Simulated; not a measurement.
# B2F, a composed functional: a self-consistent calculation at fixed positions

Program: an electronic-structure code (development build), plane waves with its own PAW datasets. The cell is a known structure type with other elements put in, then strained and with its atoms displaced. It was generated, and needn't be a real material.

## Input

Lengths are in Å, energies in eV and positions fractional. Keys for the starting density, mixing and convergence are left out.

```yaml
crystal:
  lattice:
    - [1.421831, 2.478682, -0.013738]
    - [-1.407128, 2.470194, -0.003708]
    - [-0.012598, -0.01265, 3.538367]
  atoms:
    - { symbol: B, position: [0.318731, 0.333596, 0.492337] }
    - { symbol: B, position: [0.64811, 0.697036, 0.472819] }
    - { symbol: F, position: [0.05769, 0.986356, 0.002857] }
kpoints:
  mp_grid: { grid: [7, 7, 5], shift: [0.5, 0.0, 0.5] }
magnetization:
  spin_polarized: false
scf:
  occupations: { method: cold, width: 0.0286 }
  lower_state_search: "off"
hamiltonian:
  pseudopotentials: { kind: paw }
  xc: { exchange: b88, correlation: lyp }
basis:
  ecutwfc: 420
```

## Result

- Free energy: -1119.5267 eV per cell, -373.1756 eV per atom (its zero depends on the PAW datasets)
- Energy extrapolated to zero smearing: -1119.5265 eV per cell
- Valence electrons: 13
- k-points at the start of the run: 123
- Spin: not polarised

Electrons near each atom are the smooth valence density's integral over a sphere (radii in Å: B 1.15, F 0.96). The spheres may overlap, only waves up to 11 Å⁻¹ are summed, and the values aren't ionic charges.

| Atom | Electrons |
|---|---|
| B 1 | 3.19 |
| B 2 | 3.19 |
| F 3 | 6.62 |

Long-wave Fourier components of the smooth valence density, as its integral over the cell times exp(-iG·r), in electrons:

| h k l | d, Å | Re | Im |
|---|---|---|---|
| 0 0 1 | 3.538 | 2.40 | -0.46 |
| 1 1 0 | 2.474 | 3.60 | -1.32 |
| 1 0 0 | 2.462 | 3.62 | -1.78 |
| 0 1 0 | 2.450 | 4.13 | 0.47 |
| 1 1 -1 | 2.034 | 4.64 | -1.11 |
| 1 0 -1 | 2.030 | 4.35 | -1.37 |
| 1 1 1 | 2.021 | 4.52 | -1.10 |
| 0 1 1 | 2.017 | 4.43 | 0.28 |
| 1 0 1 | 2.012 | 4.30 | -1.38 |
| 0 1 -1 | 2.012 | 4.35 | 0.34 |
| 0 0 2 | 1.769 | 4.62 | 0.10 |
| 1 1 -2 | 1.444 | 2.11 | -0.52 |
| 1 0 -2 | 1.443 | 2.12 | -0.76 |
| 0 1 2 | 1.436 | 2.28 | 0.10 |

This state isn't known to be the ground state.
